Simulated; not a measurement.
# N2C3H6, a composed functional: a self-consistent calculation at fixed positions

Program: an electronic-structure code (development build), plane waves with its own PAW datasets. The system is an isolated atom, molecule or cluster in a periodic box.

## Input

Lengths are in Å, energies in eV and positions fractional. Keys for the starting density, mixing and convergence are left out.

```yaml
crystal:
  lattice:
    - [10.58585, 0.0, 0.0]
    - [0.0, 11.86298, 0.0]
    - [0.0, 0.0, 12.180847]
  atoms:
    - { symbol: "N", position: [0.632395152, 0.509678624, 0.396118513] }
    - { symbol: C, position: [0.561283167, 0.473643556, 0.459523508] }
    - { symbol: "N", position: [0.575151099, 0.521513479, 0.575005408] }
    - { symbol: C, position: [0.461248445, 0.392655228, 0.450352292] }
    - { symbol: C, position: [0.553686616, 0.627572321, 0.601069632] }
    - { symbol: H, position: [0.618403656, 0.473940128, 0.319469558] }
    - { symbol: H, position: [0.485636062, 0.347691245, 0.369376882] }
    - { symbol: H, position: [0.367604848, 0.433805715, 0.433886114] }
    - { symbol: H, position: [0.460869791, 0.328029717, 0.5025607] }
    - { symbol: H, position: [0.554105885, 0.659030474, 0.680530442] }
    - { symbol: H, position: [0.512077295, 0.671970283, 0.54758773] }
kpoints:
  mp_grid: { grid: [1, 1, 1], shift: [0.0, 0.0, 0.0] }
magnetization:
  spin_polarized: false
scf:
  occupations: { method: fixed }
  lower_state_search: "off"
hamiltonian:
  pseudopotentials: { kind: paw }
  xc: { exchange: { b88: 0.13, slater: 0.87 }, correlation: lyp }
basis:
  ecutwfc: 420
```

## Result

- Free energy: -1546.5019 eV per cell, -140.5911 eV per atom (its zero depends on the PAW datasets)
- Valence electrons: 28
- k-points at the start of the run: 1
- Spin: not polarised

Electrons near each atom are the smooth valence density's integral over a sphere (radii in Å: N 1.02, C 1.06, H 0.66). The spheres may overlap, only waves up to 11 Å⁻¹ are summed, and the values aren't ionic charges.

| Atom | Electrons |
|---|---|
| N 1 | 5.62 |
| C 2 | 5.32 |
| N 3 | 5.20 |
| C 4 | 4.76 |
| C 5 | 4.82 |
| H 6 | 0.91 |
| H 7 | 0.79 |
| H 8 | 0.80 |
| H 9 | 0.97 |
| H 10 | 0.92 |
| H 11 | 1.07 |

Long-wave Fourier components of the smooth valence density, as its integral over the cell times exp(-iG·r), in electrons:

| h k l | d, Å | Re | Im |
|---|---|---|---|
| 0 0 1 | 12.181 | -23.0 | -1.35 |
| 0 1 0 | 11.863 | -23.1 | 0.18 |
| 1 0 0 | 10.586 | -23.4 | 7.76 |
| 0 1 1 | 8.498 | 14.9 | 2.35 |
| 0 1 -1 | 8.498 | 23.3 | -1.44 |
| 1 0 1 | 7.990 | 19.8 | -5.58 |
| 1 0 -1 | 7.990 | 18.9 | -6.20 |
| 1 1 0 | 7.898 | 16.5 | -7.40 |
| 1 -1 0 | 7.898 | 21.5 | -7.25 |
| 1 1 1 | 6.627 | -10.8 | 3.84 |
| 1 1 -1 | 6.627 | -16.7 | 6.49 |
| 1 -1 1 | 6.627 | -22.6 | 5.77 |
| 1 -1 -1 | 6.627 | -13.1 | 6.47 |
| 0 0 2 | 6.090 | 11.8 | 2.13 |

This state isn't known to be the ground state.
